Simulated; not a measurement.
# SnAs, a composed functional: a self-consistent calculation at fixed positions

Program: an electronic-structure code (development build), plane waves with its own PAW datasets. The cell is a known structure type with other elements put in, at an estimated volume, with no exact symmetry. It was generated, and needn't be a real material.

## Input

Lengths are in Å, energies in eV and positions fractional. Keys for the starting density, mixing and convergence are left out.

```yaml
crystal:
  lattice:
    - [-0.08862602, 2.93490484, 3.07636322]
    - [2.94717747, 0.03911688, 2.94862031]
    - [3.01651453, 2.87649899, -0.03022017]
  atoms:
    - { symbol: Sn, position: [0.986042, 0.980009, 0.993065] }
    - { symbol: As, position: [0.244858, 0.223932, 0.24024] }
kpoints:
  mp_grid: { grid: [5, 5, 5], shift: [0.5, 0.5, 0.5] }
magnetization:
  spin_polarized: false
scf:
  occupations: { method: fermi_dirac }
  lower_state_search: "off"
hamiltonian:
  pseudopotentials: { kind: paw }
  xc: { exchange: { rpw86: 0.73, rpbe: 0.27 }, correlation: pbe }
basis:
  ecutwfc: 420
```

## Result

- Free energy: -10943.1270 eV per cell, -5471.5635 eV per atom (its zero depends on the PAW datasets)
- Energy extrapolated to zero smearing: -10943.1028 eV per cell
- Valence electrons: 29
- k-points at the start of the run: 63
- Spin: not polarised

Electrons near each atom are the smooth valence density's integral over a sphere (radii in Å: Sn 1.40, As 1.40). The spheres may overlap, only waves up to 11 Å⁻¹ are summed, and the values aren't ionic charges.

| Atom | Electrons |
|---|---|
| Sn 1 | 12.42 |
| As 2 | 14.27 |

Long-wave Fourier components of the smooth valence density, as its integral over the cell times exp(-iG·r), in electrons:

| h k l | d, Å | Re | Im |
|---|---|---|---|
| 1 0 0 | 3.542 | 9.56 | -10.3 |
| 0 0 1 | 3.449 | 9.74 | -10.5 |
| 1 1 1 | 3.410 | 5.95 | 12.9 |
| 0 1 0 | 3.349 | 10.6 | -9.55 |
| 1 1 0 | 3.023 | -1.92 | -0.24 |
| 0 1 1 | 3.023 | -1.79 | -0.88 |
| 1 0 1 | 2.885 | -1.96 | 0.12 |
| 1 0 -1 | 2.196 | 13.8 | 0.03 |
| 2 1 1 | 2.122 | 12.6 | 4.07 |
| 1 -1 0 | 2.093 | 13.0 | -1.19 |
| 1 2 1 | 2.084 | 11.9 | 5.09 |
| 1 1 2 | 2.082 | 12.3 | 3.95 |
| 0 1 -1 | 2.054 | 12.7 | 1.19 |
| 2 1 0 | 1.860 | 2.98 | 7.80 |

This state isn't known to be the ground state.
